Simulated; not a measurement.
# La2GeMgO6, PBE: a self-consistent calculation at fixed positions

Program: an electronic-structure code (development build), plane waves with its own PAW datasets. The cell is a slab in vacuum. It was generated, and needn't be a real material.

## Input

Lengths are in Å, energies in eV and positions fractional. Keys for the starting density, mixing and convergence are left out.

```yaml
crystal:
  lattice:
    - [5.398437, 0.0, 0.0]
    - [2.66305, -4.673047, 0.0]
    - [0.0, 0.0, 21.24736872]
  atoms:
    - { symbol: La, position: [0.86257, 0.868929, 0.46592192] }
    - { symbol: Ge, position: [0.526877, 0.530968, 0.41529907] }
    - { symbol: Mg, position: [0.211804, 0.195799, 0.51799159] }
    - { symbol: O, position: [0.395374, 0.815503, 0.47611075] }
    - { symbol: O, position: [0.970498, 0.071695, 0.56547704] }
    - { symbol: O, position: [0.884828, 0.34743, 0.45214759] }
    - { symbol: O, position: [0.425045, 0.325713, 0.46102758] }
    - { symbol: O, position: [0.499684, 0.033081, 0.58470093] }
    - { symbol: O, position: [0.019834, 0.570763, 0.56112608] }
    - { symbol: La, position: [0.544621, 0.519304, 0.56838711] }
kpoints:
  mp_grid: { grid: [4, 4, 1], shift: [0.5, 0.5, 0.0] }
magnetization:
  spin_polarized: false
scf:
  occupations: { method: fermi_dirac }
hamiltonian:
  pseudopotentials: { kind: paw }
  xc: pbe
basis:
  ecutwfc: 420
```

## Result

- Free energy: -22128.9508 eV per cell, -2212.8951 eV per atom (its zero depends on the PAW datasets)
- Energy extrapolated to zero smearing: -22128.8325 eV per cell
- Valence electrons: 82
- k-points at the start of the run: 8
- Spin: not polarised

Electrons near each atom are the smooth valence density's integral over a sphere (radii in Å: La 1.40, Ge 1.40, Mg 1.40, O 0.95). The spheres may overlap, only waves up to 11 Å⁻¹ are summed, and the values aren't ionic charges.

| Atom | Electrons |
|---|---|
| La 1 | 8.17 |
| Ge 2 | 14.10 |
| Mg 3 | 10.24 |
| O 4 | 5.76 |
| O 5 | 5.52 |
| O 6 | 5.68 |
| O 7 | 5.80 |
| O 8 | 5.45 |
| O 9 | 5.53 |
| La 10 | 8.15 |

Long-wave Fourier components of the smooth valence density, as its integral over the cell times exp(-iG·r), in electrons:

| h k l | d, Å | Re | Im |
|---|---|---|---|
| 0 0 1 | 21.247 | -75.6 | -0.14 |
| 0 0 2 | 10.624 | 58.3 | 0.37 |
| 0 0 3 | 7.082 | -35.0 | -0.84 |
| 0 0 4 | 5.312 | 11.8 | 1.67 |
| 1 0 0 | 4.690 | -11.3 | -1.05 |
| 0 1 0 | 4.673 | -8.79 | -5.37 |
| 1 1 0 | 4.659 | 6.50 | -7.31 |
| 1 0 1 | 4.580 | 11.1 | 6.24 |
| 1 0 -1 | 4.580 | 7.26 | -2.87 |
| 0 1 1 | 4.564 | 8.87 | 11.9 |
| 0 1 -1 | 4.564 | 5.68 | -1.18 |
| 1 1 1 | 4.551 | -6.43 | 0.36 |
| 1 1 -1 | 4.551 | -3.61 | 13.1 |
| 1 0 2 | 4.291 | -7.45 | -11.5 |

This state isn't known to be the ground state.
